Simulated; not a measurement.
# ZnNiCu2, a composed functional: a self-consistent calculation at fixed positions

Program: an electronic-structure code (development build), plane waves with its own PAW datasets. The cell matches entry 2310325 of the Crystallography Open Database, at 1.046 times its volume per atom.

## Input

Lengths are in Å, energies in eV and positions fractional. Keys for the starting density, mixing and convergence are left out.

```yaml
crystal:
  lattice:
    - [3.689379, 0.0, 0.0]
    - [0.0, 3.689379, 0.0]
    - [0.0, 0.0, 3.689379]
  atoms:
    - { symbol: Zn, position: [0.5, 0.5, 0.0] }
    - { symbol: Ni, position: [0.0, 0.0, 0.0] }
    - { symbol: Cu, position: [0.0, 0.5, 0.5] }
    - { symbol: Cu, position: [0.5, 0.0, 0.5] }
kpoints:
  mp_grid: { grid: [5, 5, 5], shift: [0.0, 0.0, 0.0] }
magnetization:
  spin_polarized: false
scf:
  occupations: { method: fermi_dirac }
  lower_state_search: "off"
hamiltonian:
  pseudopotentials: { kind: paw }
  xc: { exchange: r2scan, correlation: pbesol }
basis:
  ecutwfc: 500
```

## Result

- Free energy: -22452.5009 eV per cell, -5613.1252 eV per atom (its zero depends on the PAW datasets)
- Energy extrapolated to zero smearing: -22452.4745 eV per cell
- Valence electrons: 68
- k-points at the start of the run: 18
- Spin: not polarised

Electrons near each atom are the smooth valence density's integral over a sphere (radii in Å: Zn 1.40, Ni 1.38, Cu 1.40). The spheres may overlap, only waves up to 11 Å⁻¹ are summed, and the values aren't ionic charges.

| Atom | Electrons |
|---|---|
| Zn 1 | 11.50 |
| Ni 2 | 17.65 |
| Cu 3 | 18.70 |
| Cu 4 | 18.70 |

Long-wave Fourier components of the smooth valence density, as its integral over the cell times exp(-iG·r), in electrons:

| h k l | d, Å | Re | Im |
|---|---|---|---|
| 0 0 1 | 3.689 | -7.42 | 0.00 |
| 0 1 0 | 3.689 | 5.55 | 0.00 |
| 1 0 0 | 3.689 | 5.55 | 0.00 |
| 0 1 1 | 2.609 | 4.88 | 0.00 |
| 0 1 -1 | 2.609 | 4.88 | 0.00 |
| 1 0 1 | 2.609 | 4.88 | 0.00 |
| 1 0 -1 | 2.609 | 4.88 | 0.00 |
| 1 1 0 | 2.609 | -6.78 | 0.00 |
| 1 -1 0 | 2.609 | -6.78 | 0.00 |
| 1 1 1 | 2.130 | 41.6 | 0.00 |
| 1 1 -1 | 2.130 | 41.6 | 0.00 |
| 1 -1 1 | 2.130 | 41.6 | 0.00 |
| 1 -1 -1 | 2.130 | 41.6 | 0.00 |
| 0 0 2 | 1.845 | 37.1 | 0.00 |

This state isn't known to be the ground state.
